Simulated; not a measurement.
# NClSr2, revPBE: a self-consistent calculation at fixed positions

Program: an electronic-structure code (development build), plane waves with its own PAW datasets. The cell is strained, with displaced atoms. It was generated, and needn't be a real material.

## Input

Lengths are in Å, energies in eV and positions fractional. Keys for the starting density, mixing and convergence are left out.

```yaml
crystal:
  lattice:
    - [1.931804, 3.264737, 0.022681]
    - [-1.867254, 3.227469, 0.007744]
    - [0.005241, -2.132602, 6.908592]
  atoms:
    - { symbol: "N", position: [0.53564, 0.568186, 0.527587] }
    - { symbol: Cl, position: [0.080559, 0.993348, 0.002071] }
    - { symbol: Sr, position: [0.261952, 0.188672, 0.695313] }
    - { symbol: Sr, position: [0.755234, 0.79438, 0.31301] }
kpoints:
  mp_grid: { grid: [6, 6, 3], shift: [0.0, 0.5, 0.0] }
magnetization:
  spin_polarized: false
scf:
  occupations: { method: fermi_dirac }
  lower_state_search: "off"
hamiltonian:
  pseudopotentials: { kind: paw }
  xc: revpbe
basis:
  ecutwfc: 420
```

## Result

- Free energy: -8570.1834 eV per cell, -2142.5459 eV per atom (its zero depends on the PAW datasets)
- Energy extrapolated to zero smearing: -8570.1834 eV per cell
- Valence electrons: 32
- k-points at the start of the run: 54
- Spin: not polarised

Electrons near each atom are the smooth valence density's integral over a sphere (radii in Å: N 1.02, Cl 1.28, Sr 1.40). The spheres may overlap, only waves up to 11 Å⁻¹ are summed, and the values aren't ionic charges.

| Atom | Electrons |
|---|---|
| N 1 | 4.80 |
| Cl 2 | 6.30 |
| Sr 3 | 8.33 |
| Sr 4 | 8.18 |

Long-wave Fourier components of the smooth valence density, as its integral over the cell times exp(-iG·r), in electrons:

| h k l | d, Å | Re | Im |
|---|---|---|---|
| 0 0 1 | 6.918 | -4.73 | 0.98 |
| 0 0 2 | 3.459 | -0.01 | -1.06 |
| 1 0 0 | 3.271 | -0.53 | -1.09 |
| 0 1 0 | 3.210 | 3.66 | 1.93 |
| 1 1 -1 | 3.202 | 0.66 | 0.14 |
| 1 0 -1 | 3.140 | -2.10 | -1.75 |
| 1 1 0 | 3.106 | -3.03 | -3.93 |
| 0 1 -1 | 3.104 | -2.42 | -1.47 |
| 1 0 1 | 2.803 | 14.0 | -3.57 |
| 0 1 1 | 2.752 | 12.3 | -1.68 |
| 1 1 -2 | 2.740 | 13.6 | -1.99 |
| 1 0 -2 | 2.572 | 4.66 | -1.63 |
| 1 1 1 | 2.568 | 5.12 | 0.76 |
| 0 1 -2 | 2.562 | 2.68 | 0.77 |

This state isn't known to be the ground state.
